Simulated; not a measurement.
# Co4Cr2Ga2, PBE: a self-consistent calculation at fixed positions

Program: an electronic-structure code (development build), plane waves with its own PAW datasets. The cell is strained, with displaced atoms. It was generated, and needn't be a real material.

## Input

Lengths are in Å, energies in eV and positions fractional. Keys for the starting density, mixing and convergence are left out.

```yaml
crystal:
  lattice:
    - [-2.883774, -0.048267, 2.857975]
    - [2.865763, 0.012708, 2.839964]
    - [0.060974, 5.722243, -0.035559]
  atoms:
    - { symbol: Co, position: [0.989947, 0.487035, 0.236236] }
    - { symbol: Co, position: [0.492951, 0.993235, 0.758681] }
    - { symbol: Co, position: [0.978207, 0.480525, 0.748098] }
    - { symbol: Co, position: [0.505516, 0.977995, 0.235982] }
    - { symbol: Cr, position: [0.025889, 0.012223, 0.007195] }
    - { symbol: Cr, position: [0.48483, 0.511243, 0.519667] }
    - { symbol: Ga, position: [0.0056, 0.971055, 0.478118] }
    - { symbol: Ga, position: [0.506964, 0.513614, 0.001414] }
kpoints:
  mp_grid: { grid: [5, 5, 3], shift: [0.5, 0.0, 0.5] }
magnetization:
  spin_polarized: false
scf:
  occupations: { method: fermi_dirac }
  lower_state_search: "off"
hamiltonian:
  pseudopotentials: { kind: paw }
  xc: pbe
basis:
  ecutwfc: 420
```

## Result

- Free energy: -34825.7757 eV per cell, -4353.2220 eV per atom (its zero depends on the PAW datasets)
- Energy extrapolated to zero smearing: -34825.4935 eV per cell
- Valence electrons: 122
- k-points at the start of the run: 38
- Spin: not polarised

Electrons near each atom are the smooth valence density's integral over a sphere (radii in Å: Co 1.39, Cr 1.40, Ga 1.40). The spheres may overlap, only waves up to 11 Å⁻¹ are summed, and the values aren't ionic charges.

| Atom | Electrons |
|---|---|
| Co 1 | 17.01 |
| Co 2 | 16.99 |
| Co 3 | 16.96 |
| Co 4 | 17.03 |
| Cr 5 | 13.72 |
| Cr 6 | 13.62 |
| Ga 7 | 12.51 |
| Ga 8 | 12.64 |

Long-wave Fourier components of the smooth valence density, as the integral over the cell of the density times exp(-iG·r), in electrons:

| h k l | d, Å | Re | Im |
|---|---|---|---|
| 0 0 1 | 5.721 | 3.57 | -0.64 |
| 1 0 0 | 4.059 | -0.24 | -0.03 |
| 0 1 0 | 4.034 | -0.14 | 2.40 |
| 1 0 -1 | 3.348 | -0.32 | 3.14 |
| 0 1 1 | 3.307 | 3.77 | -5.00 |
| 0 1 -1 | 3.288 | -0.10 | 0.48 |
| 1 0 1 | 3.274 | -0.21 | -2.83 |
| 1 -1 0 | 2.874 | -13.6 | 1.35 |
| 0 0 2 | 2.861 | -13.6 | -4.07 |
| 1 1 0 | 2.849 | -13.2 | -9.12 |
| 1 -1 -1 | 2.590 | -4.05 | 1.01 |
| 1 1 -1 | 2.563 | -3.74 | -4.38 |
| 1 -1 1 | 2.547 | -0.14 | -0.55 |
| 1 1 1 | 2.538 | -1.42 | -5.04 |

This state isn't known to be the ground state. Spin polarisation was switched off, and a magnetic state may lie much lower.
